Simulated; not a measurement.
# Lu6Pt2, a composed functional: a self-consistent calculation at fixed positions

Program: an electronic-structure code (development build), plane waves with its own PAW datasets. The cell is a known structure type with other elements put in, at an estimated volume. It was generated, and needn't be a real material.

## Input

Lengths are in Å, energies in eV and positions fractional. Keys for the starting density, mixing and convergence are left out.

```yaml
crystal:
  lattice:
    - [5.812048, 0.0, 0.0]
    - [0.0, 5.812048, 0.0]
    - [0.0, 0.0, 5.812048]
  atoms:
    - { symbol: Lu, position: [0.25, 0.0, 0.5] }
    - { symbol: Lu, position: [0.5, 0.75, 0.0] }
    - { symbol: Lu, position: [0.75, 0.0, 0.5] }
    - { symbol: Lu, position: [0.5, 0.25, 0.0] }
    - { symbol: Lu, position: [0.0, 0.5, 0.75] }
    - { symbol: Lu, position: [0.0, 0.5, 0.25] }
    - { symbol: Pt, position: [0.0, 0.0, 0.0] }
    - { symbol: Pt, position: [0.5, 0.5, 0.5] }
kpoints:
  mp_grid: { grid: [3, 3, 3], shift: [0.0, 0.0, 0.0] }
magnetization:
  spin_polarized: false
scf:
  occupations: { method: fermi_dirac, width: 0.0768 }
  lower_state_search: "off"
hamiltonian:
  pseudopotentials: { kind: paw }
  xc: { exchange: { b88: 0.12, rpbe: 0.88 }, correlation: pbe }
basis:
  ecutwfc: 420
```

## Result

- Free energy: -113567.2317 eV per cell, -14195.9040 eV per atom (its zero depends on the PAW datasets)
- Energy extrapolated to zero smearing: -113567.1069 eV per cell
- Valence electrons: 186
- k-points at the start of the run: 4
- Spin: not polarised

Electrons near each atom are the smooth valence density's integral over a sphere (radii in Å: Lu 1.40, Pt 1.40). The spheres may overlap, only waves up to 11 Å⁻¹ are summed, and the values aren't ionic charges.

| Atom | Electrons |
|---|---|
| Lu 1 | 22.91 |
| Lu 2 | 22.91 |
| Lu 3 | 22.91 |
| Lu 4 | 22.91 |
| Lu 5 | 22.91 |
| Lu 6 | 22.91 |
| Pt 7 | 16.84 |
| Pt 8 | 16.84 |

Long-wave Fourier components of the smooth valence density, as its integral over the cell times exp(-iG·r), in electrons:

| h k l | d, Å | Re | Im |
|---|---|---|---|
| 0 1 1 | 4.110 | -12.6 | 0.00 |
| 0 1 -1 | 4.110 | -12.6 | 0.00 |
| 1 0 1 | 4.110 | -12.6 | 0.00 |
| 1 0 -1 | 4.110 | -12.6 | 0.00 |
| 1 1 0 | 4.110 | -12.6 | 0.00 |
| 1 -1 0 | 4.110 | -12.6 | 0.00 |
| 0 0 2 | 2.906 | 54.9 | 0.00 |
| 0 2 0 | 2.906 | 54.9 | 0.00 |
| 2 0 0 | 2.906 | 54.9 | 0.00 |
| 0 1 2 | 2.599 | 62.5 | 0.00 |
| 0 1 -2 | 2.599 | 62.5 | 0.00 |
| 0 2 1 | 2.599 | -62.5 | 0.00 |
| 0 2 -1 | 2.599 | -62.5 | 0.00 |
| 1 0 2 | 2.599 | -62.5 | 0.00 |

This state isn't known to be the ground state.
